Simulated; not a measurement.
# Pd6Si4Bi2, PBE with spin-orbit coupling: a self-consistent calculation at fixed positions

Program: an electronic-structure code (development build), plane waves with its own PAW datasets. The cell is a known structure type with other elements put in, at an estimated volume. It was generated, and needn't be a real material.

## Input

Lengths are in Å, energies in eV and positions fractional. Keys for the starting density, mixing and convergence are left out.

```yaml
crystal:
  lattice:
    - [5.542089, 3.206905, 0.0]
    - [5.542089, -3.206905, 0.0]
    - [0.0, 0.0, -5.429443]
  atoms:
    - { symbol: Pd, position: [0.946, 0.054, 0.979] }
    - { symbol: Pd, position: [0.054, 0.946, 0.479] }
    - { symbol: Si, position: [0.6565, 0.9843, 0.693] }
    - { symbol: Si, position: [0.3435, 0.0157, 0.193] }
    - { symbol: Si, position: [0.0157, 0.3435, 0.693] }
    - { symbol: Si, position: [0.9843, 0.6565, 0.193] }
    - { symbol: Bi, position: [0.291, 0.709, 0.795] }
    - { symbol: Bi, position: [0.709, 0.291, 0.295] }
    - { symbol: Pd, position: [0.4223, 0.3339, 0.0] }
    - { symbol: Pd, position: [0.5777, 0.6661, 0.5] }
    - { symbol: Pd, position: [0.6661, 0.5777, 0.0] }
    - { symbol: Pd, position: [0.3339, 0.4223, 0.5] }
kpoints:
  mp_grid: { grid: [3, 3, 4], shift: [0.0, 0.0, 0.5] }
magnetization:
  noncollinear: true
  spin_orbit: true
scf:
  occupations: { method: gaussian, width: 0.1093 }
hamiltonian:
  pseudopotentials: { kind: paw_fr }
  xc: pbe
basis:
  ecutwfc: 420
```

## Result

- Free energy: -69261.5494 eV per cell, -5771.7958 eV per atom (its zero depends on the PAW datasets)
- Energy extrapolated to zero smearing: -69261.5405 eV per cell
- Valence electrons: 154
- k-points at the start of the run: 8
- Spin: spinor wavefunctions, with every site's spin moment under 0.01 μB

Electrons near each atom are the smooth valence density's integral over a sphere (radii in Å: Pd 1.40, Si 1.40, Bi 1.40). The spheres may overlap, only waves up to 11 Å⁻¹ are summed, and the values aren't ionic charges.

| Atom | Electrons |
|---|---|
| Pd 1 | 17.91 |
| Pd 2 | 17.91 |
| Si 3 | 3.14 |
| Si 4 | 3.14 |
| Si 5 | 3.14 |
| Si 6 | 3.14 |
| Bi 7 | 13.97 |
| Bi 8 | 13.97 |
| Pd 9 | 17.89 |
| Pd 10 | 17.89 |
| Pd 11 | 17.89 |
| Pd 12 | 17.89 |

Long-wave Fourier components of the smooth valence density, as its integral over the cell times exp(-iG·r), in electrons:

| h k l | d, Å | Re | Im |
|---|---|---|---|
| 0 1 0 | 5.551 | -17.7 | 0.00 |
| 1 0 0 | 5.551 | -17.7 | 0.00 |
| 1 1 0 | 5.542 | 51.1 | 0.00 |
| 0 1 1 | 3.882 | -14.7 | -13.7 |
| 0 1 -1 | 3.882 | 14.7 | -13.7 |
| 1 0 1 | 3.882 | 14.7 | 13.7 |
| 1 0 -1 | 3.882 | -14.7 | 13.7 |
| 1 -1 0 | 3.207 | 43.7 | 0.00 |
| 1 2 0 | 3.201 | 47.6 | 0.00 |
| 2 1 0 | 3.201 | 47.6 | 0.00 |
| 0 2 0 | 2.776 | 6.82 | 0.00 |
| 2 0 0 | 2.776 | 6.82 | 0.00 |
| 2 2 0 | 2.771 | -7.85 | 0.00 |
| 1 -1 1 | 2.761 | -11.1 | -8.36 |

This state isn't known to be the ground state.
